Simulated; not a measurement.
# Si6Zr3Cu4, r2SCAN: a self-consistent calculation at fixed positions

Program: an electronic-structure code (development build), plane waves with its own PAW datasets. The cell is strained, with displaced atoms. It was generated, and needn't be a real material.

## Input

Lengths are in Å, energies in eV and positions fractional. Keys for the starting density, mixing and convergence are left out.

```yaml
crystal:
  lattice:
    - [0.06504, 3.68575, 0.108372]
    - [3.62888, 0.06504, -0.001708]
    - [1.853406, 1.466276, -13.843117]
  atoms:
    - { symbol: Si, position: [0.83951, 0.848221, 0.29005] }
    - { symbol: Si, position: [0.142685, 0.152056, 0.705302] }
    - { symbol: Zr, position: [0.005352, 0.982371, 0.00476] }
    - { symbol: Si, position: [0.737278, 0.244357, 0.495992] }
    - { symbol: Si, position: [0.259939, 0.728725, 0.50429] }
    - { symbol: Si, position: [0.491152, 0.449092, 0.083399] }
    - { symbol: Si, position: [0.508876, 0.546, 0.925628] }
    - { symbol: Cu, position: [0.619854, 0.078964, 0.809912] }
    - { symbol: Cu, position: [0.093084, 0.582829, 0.82162] }
    - { symbol: Cu, position: [0.428293, 0.896415, 0.177334] }
    - { symbol: Cu, position: [0.922736, 0.423582, 0.168448] }
    - { symbol: Zr, position: [0.339882, 0.309635, 0.356313] }
    - { symbol: Zr, position: [0.678037, 0.654316, 0.649184] }
kpoints:
  mp_grid: { grid: [5, 5, 2], shift: [0.5, 0.0, 0.0] }
magnetization:
  spin_polarized: false
scf:
  occupations: { method: fermi_dirac, width: 0.0809 }
  lower_state_search: "off"
hamiltonian:
  pseudopotentials: { kind: paw }
  xc: r2scan
basis:
  ecutwfc: 500
```

## Result

- Free energy: -42949.8490 eV per cell, -3303.8345 eV per atom (its zero depends on the PAW datasets)
- Energy extrapolated to zero smearing: -42949.8174 eV per cell
- Valence electrons: 136
- k-points at the start of the run: 26
- Spin: not polarised

Electrons near each atom are the smooth valence density's integral over a sphere (radii in Å: Si 1.40, Zr 1.40, Cu 1.40). The spheres may overlap, only waves up to 11 Å⁻¹ are summed, and the values aren't ionic charges.

| Atom | Electrons |
|---|---|
| Si 1 | 3.66 |
| Si 2 | 3.75 |
| Zr 3 | 10.15 |
| Si 4 | 3.59 |
| Si 5 | 3.57 |
| Si 6 | 4.43 |
| Si 7 | 3.99 |
| Cu 8 | 19.08 |
| Cu 9 | 19.11 |
| Cu 10 | 19.25 |
| Cu 11 | 19.30 |
| Zr 12 | 10.30 |
| Zr 13 | 10.28 |

Long-wave Fourier components of the smooth valence density, as its integral over the cell times exp(-iG·r), in electrons:

| h k l | d, Å | Re | Im |
|---|---|---|---|
| 0 0 1 | 13.878 | 27.1 | 0.84 |
| 0 0 2 | 6.939 | -35.4 | -4.01 |
| 0 0 3 | 4.626 | -41.1 | -8.48 |
| 1 0 0 | 3.676 | -0.20 | 2.86 |
| 1 0 1 | 3.620 | 1.01 | 2.71 |
| 0 1 1 | 3.598 | 0.04 | 2.88 |
| 0 1 0 | 3.595 | -2.28 | 2.56 |
| 1 0 -1 | 3.490 | 19.2 | -1.76 |
| 0 0 4 | 3.470 | -15.4 | -1.59 |
| 0 1 2 | 3.380 | 13.2 | 0.80 |
| 0 1 -1 | 3.374 | 11.1 | 2.47 |
| 1 0 2 | 3.352 | 16.8 | -2.28 |
| 1 0 -2 | 3.153 | -3.08 | -3.37 |
| 0 1 3 | 3.040 | -5.17 | -3.96 |

This state isn't known to be the ground state.
